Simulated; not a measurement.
# Mn2P2Se2, revPBE0: a self-consistent calculation at fixed positions

Program: an electronic-structure code (development build), plane waves with its own PAW datasets. The cell is a known structure type with other elements put in, at an estimated volume. It was generated, and needn't be a real material.

## Input

Lengths are in Å, energies in eV and positions fractional. Keys for the starting density, mixing and convergence are left out.

```yaml
crystal:
  lattice:
    - [0.0, 0.0, 4.802761]
    - [3.448902, 0.0, 0.0]
    - [1.724451, 6.141676, -2.40138]
  atoms:
    - { symbol: Mn, position: [0.6188, 0.8812, 0.2376], spin: 4.5 }
    - { symbol: Mn, position: [0.3812, 0.1188, 0.7624], spin: 4.5 }
    - { symbol: P, position: [0.221, 0.5, 0.0], spin: 0.0 }
    - { symbol: P, position: [0.779, 0.5, 0.0], spin: 0.0 }
    - { symbol: Se, position: [0.211, 0.789, 0.422], spin: 0.0 }
    - { symbol: Se, position: [0.789, 0.211, 0.578], spin: 0.0 }
kpoints:
  mp_grid: { grid: [2, 3, 2], shift: [0, 0, 0] }
magnetization:
  spin_polarized: true
scf:
  occupations: { method: fermi_dirac }
hamiltonian:
  pseudopotentials: { kind: paw }
  xc: revpbe0
basis:
  ecutwfc: 420
```

## Result

The hybrid ran on the mesh above. Its free energy and density were then corrected to a 4×5×3 mesh, by adding the change that a revPBE run showed between the two meshes.

- Free energy: -20265.8814 eV per cell, -3377.6469 eV per atom (its zero depends on the PAW datasets)
- Valence electrons: 72
- k-points at the start of the run: 6
- Spin: collinear
- Total spin moment of the cell: about 6.9 μB

Electrons near each atom are the smooth valence density's integral over a sphere (radii in Å: Mn 1.40, P 1.39, Se 1.40). The spheres may overlap, only waves up to 11 Å⁻¹ are summed, and the values aren't ionic charges. The spin moments are the program's own, from other spheres that don't overlap.

| Atom | Electrons | Spin moment, μB |
|---|---|---|
| Mn 1 | 14.19 | 4.05 |
| Mn 2 | 14.19 | 4.05 |
| P 3 | 4.70 | -0.20 |
| P 4 | 4.70 | -0.20 |
| Se 5 | 14.98 | -0.30 |
| Se 6 | 14.98 | -0.30 |

Long-wave Fourier components of the smooth valence density, as its integral over the cell times exp(-iG·r), in electrons:

| h k l | d, Å | Re | Im |
|---|---|---|---|
| 0 0 1 | 6.142 | -15.5 | 0.00 |
| 1 0 0 | 4.473 | -10.6 | 0.00 |
| 1 0 -1 | 4.473 | -10.6 | 0.00 |
| 0 1 0 | 3.321 | 17.4 | 0.00 |
| 0 1 1 | 3.321 | 17.3 | 0.00 |
| 1 0 1 | 3.116 | -1.20 | 0.00 |
| 1 0 -2 | 3.116 | -1.21 | 0.00 |
| 0 0 2 | 3.071 | -4.81 | 0.00 |
| 1 -1 -1 | 2.801 | 0.46 | 0.00 |
| 1 1 0 | 2.801 | 0.46 | 0.00 |
| 0 1 2 | 2.638 | -27.5 | 0.00 |
| 0 1 -1 | 2.638 | -27.5 | 0.00 |
| 1 1 -1 | 2.549 | -18.9 | 0.00 |
| 1 -1 0 | 2.549 | -18.9 | 0.00 |

This state isn't known to be the ground state.
